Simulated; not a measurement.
# O7Be4Se, PBE: a self-consistent calculation at fixed positions

Program: an electronic-structure code (development build), plane waves with its own PAW datasets. The cell is a known structure type with other elements put in, then strained and with its atoms displaced. It was generated, and needn't be a real material.

## Input

Lengths are in Å, energies in eV and positions fractional. Keys for the starting density, mixing and convergence are left out.

```yaml
crystal:
  lattice:
    - [-0.054993, 3.830883, 3.780723]
    - [3.730135, 0.024421, 3.701308]
    - [3.677593, 3.698927, 0.076963]
  atoms:
    - { symbol: O, position: [0.736414, 0.766697, 0.739232] }
    - { symbol: O, position: [0.745283, 0.274793, 0.237435] }
    - { symbol: O, position: [0.717562, 0.234607, 0.766561] }
    - { symbol: O, position: [0.245878, 0.747466, 0.745876] }
    - { symbol: O, position: [0.277167, 0.724814, 0.246384] }
    - { symbol: O, position: [0.743178, 0.764738, 0.257955] }
    - { symbol: O, position: [0.256969, 0.25229, 0.759079] }
    - { symbol: Be, position: [0.629421, 0.601946, 0.626427] }
    - { symbol: Be, position: [0.110587, 0.640672, 0.638536] }
    - { symbol: Be, position: [0.619569, 0.624508, 0.157168] }
    - { symbol: Be, position: [0.636947, 0.127742, 0.60749] }
    - { symbol: Se, position: [0.972436, 0.01632, 0.987797] }
kpoints:
  mp_grid: { grid: [4, 4, 4], shift: [0.0, 0.0, 0.5] }
magnetization:
  spin_polarized: false
scf:
  occupations: { method: fermi_dirac }
  lower_state_search: "off"
hamiltonian:
  pseudopotentials: { kind: paw }
  xc: pbe
basis:
  ecutwfc: 420
```

## Result

- Free energy: -9815.5809 eV per cell, -817.9651 eV per atom (its zero depends on the PAW datasets)
- Energy extrapolated to zero smearing: -9815.5464 eV per cell
- Valence electrons: 66
- k-points at the start of the run: 32
- Spin: not polarised

Electrons near each atom are the smooth valence density's integral over a sphere (radii in Å: O 0.95, Be 1.31, Se 1.40). The spheres may overlap, only waves up to 11 Å⁻¹ are summed, and the values aren't ionic charges.

| Atom | Electrons |
|---|---|
| O 1 | 5.94 |
| O 2 | 5.88 |
| O 3 | 5.92 |
| O 4 | 5.81 |
| O 5 | 5.74 |
| O 6 | 5.92 |
| O 7 | 5.72 |
| Be 8 | 4.70 |
| Be 9 | 4.77 |
| Be 10 | 5.31 |
| Be 11 | 5.52 |
| Se 12 | 16.30 |

Long-wave Fourier components of the smooth valence density, as its integral over the cell times exp(-iG·r), in electrons:

| h k l | d, Å | Re | Im |
|---|---|---|---|
| 1 0 0 | 4.407 | 8.22 | 8.89 |
| 1 1 1 | 4.322 | 9.37 | -4.81 |
| 0 1 0 | 4.284 | 10.8 | 5.36 |
| 0 0 1 | 4.205 | 11.5 | 7.31 |
| 1 0 1 | 3.749 | 16.5 | 2.65 |
| 0 1 1 | 3.730 | 16.4 | -0.11 |
| 1 1 0 | 3.700 | 16.4 | 2.48 |
| 2 1 1 | 2.691 | 5.52 | 3.79 |
| 1 -1 0 | 2.683 | 5.36 | 3.89 |
| 1 2 1 | 2.627 | 5.49 | 3.63 |
| 1 0 -1 | 2.627 | 5.25 | 0.92 |
| 1 1 2 | 2.607 | 5.17 | 0.38 |
| 0 1 -1 | 2.580 | 5.28 | -4.78 |
| 2 0 1 | 2.302 | 10.7 | 0.28 |

This state isn't known to be the ground state.
